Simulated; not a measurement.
# Bi2Cd2I2Se4, r2SCAN: a self-consistent calculation at fixed positions

Program: an electronic-structure code (development build), plane waves with its own PAW datasets. The cell is a known structure type with other elements put in, at an estimated volume, with no exact symmetry. It was generated, and needn't be a real material.

## Input

Lengths are in Å, energies in eV and positions fractional. Keys for the starting density, mixing and convergence are left out.

```yaml
crystal:
  lattice:
    - [-0.01675748, 4.28964822, 0.00204589]
    - [7.15041456, -2.17212504, 0.00780735]
    - [0.15053716, -0.00559965, -10.22846785]
  atoms:
    - { symbol: Bi, position: [0.334018, 0.502329, 0.295024] }
    - { symbol: Bi, position: [0.678663, 0.450297, 0.67172] }
    - { symbol: Cd, position: [0.956744, 0.989746, 0.500284] }
    - { symbol: Cd, position: [0.026979, 0.033942, 0.011134] }
    - { symbol: I, position: [0.356968, 0.729781, 0.919548] }
    - { symbol: I, position: [0.625947, 0.297158, 0.06028] }
    - { symbol: Se, position: [0.986462, 0.852077, 0.308659] }
    - { symbol: Se, position: [0.019667, 0.156716, 0.758719] }
    - { symbol: Se, position: [0.36762, 0.754876, 0.541655] }
    - { symbol: Se, position: [0.702979, 0.269721, 0.44167] }
kpoints:
  mp_grid: { grid: [5, 3, 2], shift: [0.5, 0.5, 0.5] }
magnetization:
  spin_polarized: false
scf:
  occupations: { method: fermi_dirac }
  lower_state_search: "off"
hamiltonian:
  pseudopotentials: { kind: paw }
  xc: r2scan
basis:
  ecutwfc: 500
```

## Result

- Free energy: -78329.3280 eV per cell, -7832.9328 eV per atom (its zero depends on the PAW datasets)
- Energy extrapolated to zero smearing: -78329.3217 eV per cell
- Valence electrons: 168
- k-points at the start of the run: 15
- Spin: not polarised

Electrons near each atom are the smooth valence density's integral over a sphere (radii in Å: Bi 1.40, Cd 1.40, I 1.40, Se 1.40). The spheres may overlap, only waves up to 11 Å⁻¹ are summed, and the values aren't ionic charges.

| Atom | Electrons |
|---|---|
| Bi 1 | 12.49 |
| Bi 2 | 12.54 |
| Cd 3 | 18.89 |
| Cd 4 | 18.53 |
| I 5 | 15.07 |
| I 6 | 15.12 |
| Se 7 | 15.09 |
| Se 8 | 14.89 |
| Se 9 | 14.93 |
| Se 10 | 14.98 |

Long-wave Fourier components of the smooth valence density, as its integral over the cell times exp(-iG·r), in electrons:

| h k l | d, Å | Re | Im |
|---|---|---|---|
| 0 0 1 | 10.229 | -15.4 | -1.02 |
| 0 1 0 | 7.141 | 20.3 | -6.11 |
| 0 1 1 | 5.893 | 6.41 | -7.20 |
| 0 1 -1 | 5.819 | -3.47 | -10.3 |
| 0 0 2 | 5.114 | 33.5 | 9.57 |
| 0 1 2 | 4.185 | 15.0 | 8.25 |
| 0 1 -2 | 4.132 | 40.7 | -4.33 |
| 1 -1 0 | 4.117 | 18.2 | 3.99 |
| 1 0 0 | 4.100 | 17.7 | 3.31 |
| 1 -1 -1 | 3.826 | 16.4 | 2.55 |
| 1 -1 1 | 3.813 | -10.8 | -6.24 |
| 1 0 1 | 3.809 | -2.07 | -12.2 |
| 1 0 -1 | 3.801 | -4.30 | -10.8 |
| 0 2 0 | 3.571 | -7.86 | 8.56 |

This state isn't known to be the ground state.
